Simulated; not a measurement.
# Sc2, a composed functional: a self-consistent calculation at fixed positions

Program: an electronic-structure code (development build), plane waves with its own PAW datasets. The cell is a known structure type with other elements put in, at an estimated volume. It was generated, and needn't be a real material.

## Input

Lengths are in Å, energies in eV and positions fractional. Keys for the starting density, mixing and convergence are left out.

```yaml
crystal:
  lattice:
    - [-2.888564, 0.0, 0.0]
    - [1.444282, 0.0, 4.646466]
    - [1.444282, 2.637448, 0.0]
  atoms:
    - { symbol: Sc, position: [0.0, 0.0, 0.0] }
    - { symbol: Sc, position: [0.25, 0.5, 0.5] }
kpoints:
  mp_grid: { grid: [7, 4, 7], shift: [0.0, 0.0, 0.0] }
magnetization:
  spin_polarized: false
scf:
  occupations: { method: fermi_dirac, width: 0.0351 }
  lower_state_search: "off"
hamiltonian:
  pseudopotentials: { kind: paw }
  xc:
    exchange: { pbe: { weight: 1.0, kappa: 0.766, mu: 0.2101 } }
    correlation: { pbe: { weight: 1.0, beta: 0.0611 } }
basis:
  ecutwfc: 420
```

## Result

- Free energy: -4266.1895 eV per cell, -2133.0947 eV per atom (its zero depends on the PAW datasets)
- Energy extrapolated to zero smearing: -4266.1836 eV per cell
- Valence electrons: 22
- k-points at the start of the run: 60
- Spin: not polarised

Electrons near each atom are the smooth valence density's integral over a sphere (radii in Å: Sc 1.40). The spheres may overlap, only waves up to 11 Å⁻¹ are summed, and the values aren't ionic charges.

| Atom | Electrons |
|---|---|
| Sc 1 | 9.96 |
| Sc 2 | 9.96 |

Long-wave Fourier components of the smooth valence density, as its integral over the cell times exp(-iG·r), in electrons:

| h k l | d, Å | Re | Im |
|---|---|---|---|
| 1 0 0 | 2.444 | 5.19 | -5.19 |
| 1 0 -1 | 2.444 | 5.19 | 5.19 |
| 1 -1 0 | 2.444 | 5.19 | 5.19 |
| 1 -1 -1 | 2.444 | 5.19 | -5.19 |
| 0 2 0 | 2.323 | 9.83 | 0.00 |
| 0 1 1 | 2.294 | 9.71 | 0.00 |
| 0 1 -1 | 2.294 | 9.71 | 0.00 |
| 1 1 0 | 1.961 | 4.06 | 4.06 |
| 1 1 -1 | 1.961 | 4.06 | -4.06 |
| 1 -2 0 | 1.961 | 4.07 | -4.07 |
| 1 -2 -1 | 1.961 | 4.07 | 4.07 |
| 1 2 0 | 1.499 | 2.43 | -2.43 |
| 1 2 -1 | 1.499 | 2.43 | 2.43 |
| 1 -3 0 | 1.499 | 2.43 | 2.43 |

This state isn't known to be the ground state.
